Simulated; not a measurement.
# O10Ca2Ge4, PBE: a self-consistent calculation at fixed positions

Program: an electronic-structure code (development build), plane waves with its own PAW datasets. The cell is strained, with displaced atoms. It was generated, and needn't be a real material.

## Input

Lengths are in Å, energies in eV and positions fractional. Keys for the starting density, mixing and convergence are left out.

```yaml
crystal:
  lattice:
    - [3.399946, 4.500042, 0.024367]
    - [3.274557, -4.284652, -0.030613]
    - [3.935438, 0.254298, -6.35084]
  atoms:
    - { symbol: O, position: [0.820564, 0.206938, 0.726007] }
    - { symbol: O, position: [0.200514, 0.851108, 0.240789] }
    - { symbol: Ca, position: [0.097383, 0.878769, 0.728725] }
    - { symbol: Ca, position: [0.880266, 0.040926, 0.270284] }
    - { symbol: Ge, position: [0.515853, 0.03843, 0.004237] }
    - { symbol: O, position: [0.161852, 0.297277, 0.408303] }
    - { symbol: O, position: [0.829576, 0.720843, 0.571537] }
    - { symbol: Ge, position: [0.958366, 0.485222, 0.506576] }
    - { symbol: O, position: [0.308546, 0.657972, 0.599565] }
    - { symbol: O, position: [0.733319, 0.353719, 0.451224] }
    - { symbol: O, position: [0.288297, 0.701046, 0.935333] }
    - { symbol: O, position: [0.697319, 0.287301, 0.112775] }
    - { symbol: O, position: [0.680582, 0.737931, 0.111212] }
    - { symbol: O, position: [0.307206, 0.191881, 0.907676] }
    - { symbol: Ge, position: [0.456063, 0.559907, 0.759108] }
    - { symbol: Ge, position: [0.516293, 0.404325, 0.260586] }
kpoints:
  mp_grid: { grid: [4, 4, 3], shift: [0.5, 0.5, 0.5] }
magnetization:
  spin_polarized: false
scf:
  occupations: { method: fermi_dirac }
  lower_state_search: "off"
hamiltonian:
  pseudopotentials: { kind: paw }
  xc: pbe
basis:
  ecutwfc: 420
```

## Result

- Free energy: -26488.4261 eV per cell, -1655.5266 eV per atom (its zero depends on the PAW datasets)
- Energy extrapolated to zero smearing: -26488.4261 eV per cell
- Valence electrons: 136
- k-points at the start of the run: 24
- Spin: not polarised

Electrons near each atom are the smooth valence density's integral over a sphere (radii in Å: O 0.95, Ca 1.40, Ge 1.40). The spheres may overlap, only waves up to 11 Å⁻¹ are summed, and the values aren't ionic charges.

| Atom | Electrons |
|---|---|
| O 1 | 5.93 |
| O 2 | 5.78 |
| Ca 3 | 8.66 |
| Ca 4 | 8.60 |
| Ge 5 | 14.05 |
| O 6 | 5.82 |
| O 7 | 5.88 |
| Ge 8 | 16.61 |
| O 9 | 5.81 |
| O 10 | 5.99 |
| O 11 | 5.66 |
| O 12 | 5.90 |
| O 13 | 5.88 |
| O 14 | 5.81 |
| Ge 15 | 14.82 |
| Ge 16 | 15.47 |

Long-wave Fourier components of the smooth valence density, as its integral over the cell times exp(-iG·r), in electrons:

| h k l | d, Å | Re | Im |
|---|---|---|---|
| 0 0 1 | 6.348 | -4.13 | -0.89 |
| 1 0 1 | 5.141 | -17.9 | -4.20 |
| 0 1 1 | 4.914 | 11.1 | -4.17 |
| 1 0 0 | 4.833 | -11.5 | 2.82 |
| 0 1 0 | 4.693 | -13.3 | -2.88 |
| 1 -1 0 | 4.388 | -6.18 | -6.02 |
| 1 -1 1 | 3.633 | -9.55 | -4.34 |
| 1 -1 -1 | 3.586 | 7.32 | 2.59 |
| 1 0 2 | 3.482 | 21.8 | 4.40 |
| 0 1 2 | 3.389 | 13.8 | -2.70 |
| 1 1 1 | 3.320 | 2.14 | 8.87 |
| 1 0 -1 | 3.204 | -40.1 | -7.05 |
| 0 1 -1 | 3.178 | 37.1 | 3.93 |
| 0 0 2 | 3.174 | -3.93 | -3.72 |

This state isn't known to be the ground state.
